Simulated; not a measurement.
# Co4Ni4P4, PBE: a self-consistent calculation at fixed positions

Program: an electronic-structure code (development build), plane waves with its own PAW datasets. The cell is a known structure type with other elements put in, then strained and with its atoms displaced. It was generated, and needn't be a real material.

## Input

Lengths are in Å, energies in eV and positions fractional. Keys for the starting density, mixing and convergence are left out.

```yaml
crystal:
  lattice:
    - [5.495316, 0.159577, 0.045708]
    - [0.10101, 3.410625, 0.009904]
    - [0.054289, 0.018584, 6.662667]
  atoms:
    - { symbol: Co, position: [0.932564, 0.209945, 0.037526] }
    - { symbol: Co, position: [0.667851, 0.714387, 0.570634] }
    - { symbol: Co, position: [0.371321, 0.26121, 0.440616] }
    - { symbol: Co, position: [0.153737, 0.725128, 0.962776] }
    - { symbol: Ni, position: [0.973008, 0.22257, 0.661397] }
    - { symbol: Ni, position: [0.490354, 0.727703, 0.141378] }
    - { symbol: Ni, position: [0.464102, 0.288799, 0.821823] }
    - { symbol: Ni, position: [0.0281, 0.745689, 0.336172] }
    - { symbol: P, position: [0.25481, 0.290702, 0.123621] }
    - { symbol: P, position: [0.257157, 0.778688, 0.64709] }
    - { symbol: P, position: [0.720479, 0.258797, 0.386076] }
    - { symbol: P, position: [0.745409, 0.727593, 0.881523] }
kpoints:
  mp_grid: { grid: [4, 5, 3], shift: [0.0, 0.5, 0.5] }
magnetization:
  spin_polarized: false
scf:
  occupations: { method: fermi_dirac, width: 0.0114 }
  lower_state_search: "off"
hamiltonian:
  pseudopotentials: { kind: paw }
  xc: pbe
basis:
  ecutwfc: 420
```

## Result

- Free energy: -46887.7115 eV per cell, -3907.3093 eV per atom (its zero depends on the PAW datasets)
- Energy extrapolated to zero smearing: -46887.7103 eV per cell
- Valence electrons: 160
- k-points at the start of the run: 31
- Spin: not polarised

Electrons near each atom are the smooth valence density's integral over a sphere (radii in Å: Co 1.39, Ni 1.38, P 1.39). The spheres may overlap, only waves up to 11 Å⁻¹ are summed, and the values aren't ionic charges.

| Atom | Electrons |
|---|---|
| Co 1 | 18.02 |
| Co 2 | 17.87 |
| Co 3 | 17.77 |
| Co 4 | 18.45 |
| Ni 5 | 18.20 |
| Ni 6 | 18.39 |
| Ni 7 | 18.24 |
| Ni 8 | 17.95 |
| P 9 | 6.84 |
| P 10 | 5.49 |
| P 11 | 5.83 |
| P 12 | 5.45 |

Long-wave Fourier components of the smooth valence density, as its integral over the cell times exp(-iG·r), in electrons:

| h k l | d, Å | Re | Im |
|---|---|---|---|
| 0 0 1 | 6.662 | 2.52 | 3.43 |
| 1 0 0 | 5.488 | 3.51 | -8.94 |
| 1 0 1 | 4.270 | -2.28 | -12.0 |
| 1 0 -1 | 4.202 | 11.9 | -7.88 |
| 0 1 0 | 3.406 | -6.79 | 0.45 |
| 0 0 2 | 3.331 | 17.2 | -4.27 |
| 0 1 1 | 3.039 | 25.0 | 3.28 |
| 0 1 -1 | 3.027 | -24.7 | 4.85 |
| 1 1 0 | 2.973 | 8.82 | 0.64 |
| 1 0 2 | 2.868 | 25.6 | -2.12 |
| 1 0 -2 | 2.827 | -15.7 | -0.82 |
| 1 -1 0 | 2.821 | 12.5 | 3.77 |
| 2 0 0 | 2.744 | 40.6 | 6.11 |
| 1 1 1 | 2.728 | 29.2 | -4.51 |

This state isn't known to be the ground state.
